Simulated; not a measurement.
# Sn2HoSi2, r2SCAN: a self-consistent calculation at fixed positions

Program: an electronic-structure code (development build), plane waves with its own PAW datasets. The cell is a known structure type with other elements put in, at an estimated volume. It was generated, and needn't be a real material.

## Input

Lengths are in Å, energies in eV and positions fractional. Keys for the starting density, mixing and convergence are left out.

```yaml
crystal:
  lattice:
    - [0.0, 4.508385, 0.0]
    - [4.508385, 0.0, 0.0]
    - [2.254192, 2.254192, -5.196012]
  atoms:
    - { symbol: Sn, position: [0.75, 0.25, 0.5] }
    - { symbol: Sn, position: [0.25, 0.75, 0.5] }
    - { symbol: Ho, position: [0.0, 0.0, 0.0] }
    - { symbol: Si, position: [0.375, 0.375, 0.25] }
    - { symbol: Si, position: [0.625, 0.625, 0.75] }
kpoints:
  mp_grid: { grid: [4, 4, 4], shift: [0.0, 0.0, 0.0] }
magnetization:
  spin_polarized: false
scf:
  occupations: { method: fermi_dirac }
  lower_state_search: standard
hamiltonian:
  pseudopotentials: { kind: paw }
  xc: r2scan
basis:
  ecutwfc: 500
```

## Result

- Free energy: -24682.0006 eV per cell, -4936.4001 eV per atom (its zero depends on the PAW datasets)
- Energy extrapolated to zero smearing: -24681.7907 eV per cell
- Valence electrons: 57
- k-points at the start of the run: 36 (the crystal's symmetry wasn't imposed)
- Spin: not polarised

Electrons near each atom are the smooth valence density's integral over a sphere (radii in Å: Sn 1.40, Ho 1.40, Si 1.40). The spheres may overlap, only waves up to 11 Å⁻¹ are summed, and the values aren't ionic charges.

| Atom | Electrons |
|---|---|
| Sn 1 | 12.54 |
| Sn 2 | 12.54 |
| Ho 3 | 18.87 |
| Si 4 | 3.48 |
| Si 5 | 3.48 |

Long-wave Fourier components of the smooth valence density, as its integral over the cell times exp(-iG·r), in electrons:

| h k l | d, Å | Re | Im |
|---|---|---|---|
| 0 0 1 | 5.196 | -5.15 | 0.00 |
| 0 1 0 | 4.136 | 13.2 | 0.00 |
| 1 0 0 | 4.136 | 13.2 | 0.00 |
| 0 1 1 | 4.136 | 13.2 | 0.00 |
| 1 0 1 | 4.136 | 13.2 | 0.00 |
| 1 -1 0 | 3.188 | -0.55 | 0.00 |
| 1 1 1 | 3.188 | -0.55 | 0.00 |
| 0 1 -1 | 2.747 | 13.9 | 0.00 |
| 1 0 -1 | 2.747 | 13.9 | 0.00 |
| 0 1 2 | 2.747 | 13.9 | 0.00 |
| 1 0 2 | 2.747 | 13.9 | 0.00 |
| 1 1 0 | 2.717 | 27.5 | 0.00 |
| 1 -1 1 | 2.717 | 27.5 | 0.00 |
| 1 -1 -1 | 2.717 | 27.5 | 0.00 |

This state isn't known to be the ground state.
